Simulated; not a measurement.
# FeO3Ba, a composed functional: a self-consistent calculation at fixed positions

Program: an electronic-structure code (development build), plane waves with its own PAW datasets. The cell is strained, with displaced atoms. It was generated, and needn't be a real material.

## Input

Lengths are in Å, energies in eV and positions fractional. Keys for the starting density, mixing and convergence are left out.

```yaml
crystal:
  lattice:
    - [3.973222, 0.014426, 0.008133]
    - [0.014426, 3.946287, 0.014506]
    - [0.008133, 0.014506, 4.000828]
  atoms:
    - { symbol: Fe, position: [0.503433, 0.475026, 0.473128] }
    - { symbol: O, position: [0.544509, 0.463103, 0.991962] }
    - { symbol: O, position: [0.96321, 0.518709, 0.46878] }
    - { symbol: O, position: [0.47285, 0.986398, 0.466529] }
    - { symbol: Ba, position: [0.982205, 0.991339, 0.021794] }
kpoints:
  mp_grid: { grid: [5, 5, 5], shift: [0.0, 0.5, 0.0] }
magnetization:
  spin_polarized: false
scf:
  occupations: { method: methfessel_paxton, width: 0.0256 }
  lower_state_search: "off"
hamiltonian:
  pseudopotentials: { kind: paw }
  xc: { exchange: { slater: 0.36, b88: 0.64 }, correlation: pbe }
basis:
  ecutwfc: 420
```

## Result

- Free energy: -12017.6526 eV per cell, -2403.5305 eV per atom (its zero depends on the PAW datasets)
- Energy extrapolated to zero smearing: -12017.6524 eV per cell
- Valence electrons: 44
- k-points at the start of the run: 63
- Spin: not polarised

Electrons near each atom are the smooth valence density's integral over a sphere (radii in Å: Fe 1.40, O 0.95, Ba 1.40). The spheres may overlap, only waves up to 11 Å⁻¹ are summed, and the values aren't ionic charges.

| Atom | Electrons |
|---|---|
| Fe 1 | 16.34 |
| O 2 | 5.58 |
| O 3 | 5.59 |
| O 4 | 5.58 |
| Ba 5 | 7.46 |

Long-wave Fourier components of the smooth valence density, as the integral over the cell of the density times exp(-iG·r), in electrons:

| h k l | d, Å | Re | Im |
|---|---|---|---|
| 0 0 1 | 4.001 | -12.3 | -4.69 |
| 1 0 0 | 3.973 | -12.5 | 2.59 |
| 0 1 0 | 3.946 | -12.3 | -1.85 |
| 1 0 1 | 2.825 | 9.69 | 2.30 |
| 0 1 1 | 2.820 | 9.35 | 1.13 |
| 1 0 -1 | 2.813 | 9.52 | -0.26 |
| 1 1 0 | 2.810 | 9.61 | 0.18 |
| 0 1 -1 | 2.799 | 9.37 | -1.11 |
| 1 -1 0 | 2.790 | 9.07 | -5.67 |
| 1 1 1 | 2.308 | 2.87 | -0.09 |
| 1 1 -1 | 2.291 | 2.80 | 0.37 |
| 1 -1 -1 | 2.291 | 2.84 | 1.78 |
| 1 -1 1 | 2.286 | 1.84 | 1.26 |
| 0 0 2 | 2.000 | 17.1 | 5.17 |

This state isn't known to be the ground state. Spin polarisation was switched off, and a magnetic state may lie much lower.
